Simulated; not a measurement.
# SbMn2Na2O6, a composed functional: a self-consistent calculation at fixed positions

Program: an electronic-structure code (development build), plane waves with its own PAW datasets. The cell is a crystal's, with a point defect. It was generated, and needn't be a real material.

## Input

Lengths are in Å, energies in eV and positions fractional. Keys for the starting density, mixing and convergence are left out.

```yaml
crystal:
  lattice:
    - [2.789384, 4.790852, 0.013865]
    - [2.797375, -4.795478, 0.013404]
    - [1.863873, -0.001828, -5.512476]
  atoms:
    - { symbol: Sb, position: [0.992789, 0.997571, 0.998213] }
    - { symbol: Mn, position: [0.658036, 0.335847, 0.99371] }
    - { symbol: Mn, position: [0.311961, 0.687315, 0.978768] }
    - { symbol: Na, position: [0.497223, 0.49839, 0.509908] }
    - { symbol: Na, position: [0.154858, 0.81887, 0.50679] }
    - { symbol: O, position: [0.630835, 0.932582, 0.193609] }
    - { symbol: O, position: [0.078536, 0.382819, 0.783512] }
    - { symbol: O, position: [0.365026, 0.058805, 0.765099] }
    - { symbol: O, position: [0.961089, 0.63443, 0.212328] }
    - { symbol: O, position: [0.788522, 0.770459, 0.802457] }
    - { symbol: O, position: [0.23877, 0.238775, 0.219439] }
kpoints:
  mp_grid: { grid: [4, 4, 3], shift: [0.0, 0.0, 0.0] }
magnetization:
  spin_polarized: false
scf:
  occupations: { method: cold, width: 0.0125 }
  lower_state_search: "off"
hamiltonian:
  pseudopotentials: { kind: paw }
  xc: { exchange: { rpw86: 0.42, rpbe: 0.58 }, correlation: lda }
total_charge: 2
basis:
  ecutwfc: 420
```

## Result

- Free energy: -20935.7171 eV per cell, -1903.2470 eV per atom (its zero depends on the PAW datasets)
- Energy extrapolated to zero smearing: -20935.7172 eV per cell
- Valence electrons: 97
- k-points at the start of the run: 26
- Spin: not polarised

Electrons near each atom are the smooth valence density's integral over a sphere (radii in Å: Sb 1.40, Mn 1.40, Na 1.40, O 0.95). The spheres may overlap, only waves up to 11 Å⁻¹ are summed, and the values aren't ionic charges.

| Atom | Electrons |
|---|---|
| Sb 1 | 13.55 |
| Mn 2 | 13.77 |
| Mn 3 | 13.97 |
| Na 4 | 8.28 |
| Na 5 | 8.39 |
| O 6 | 5.57 |
| O 7 | 5.54 |
| O 8 | 5.55 |
| O 9 | 5.54 |
| O 10 | 5.64 |
| O 11 | 5.47 |

Long-wave Fourier components of the smooth valence density, as its integral over the cell times exp(-iG·r), in electrons:

| h k l | d, Å | Re | Im |
|---|---|---|---|
| 0 0 1 | 5.521 | 29.7 | 3.35 |
| 1 -1 0 | 4.793 | 3.72 | -8.86 |
| 0 1 0 | 4.642 | -0.76 | 8.43 |
| 1 0 0 | 4.636 | 0.96 | -8.47 |
| 0 1 1 | 4.165 | 4.85 | -5.14 |
| 1 0 1 | 4.161 | 6.53 | 6.42 |
| 1 -1 -1 | 3.620 | -5.73 | 5.65 |
| 1 -1 1 | 3.619 | -5.02 | 4.35 |
| 0 1 -1 | 3.150 | 4.51 | -3.33 |
| 1 0 -1 | 3.148 | 0.99 | 7.13 |
| 0 0 2 | 2.761 | 18.1 | 1.04 |
| 1 1 1 | 2.752 | 13.8 | 2.83 |
| 1 -2 0 | 2.739 | 11.5 | 5.31 |
| 2 -1 0 | 2.735 | 11.1 | 4.85 |

This state isn't known to be the ground state.
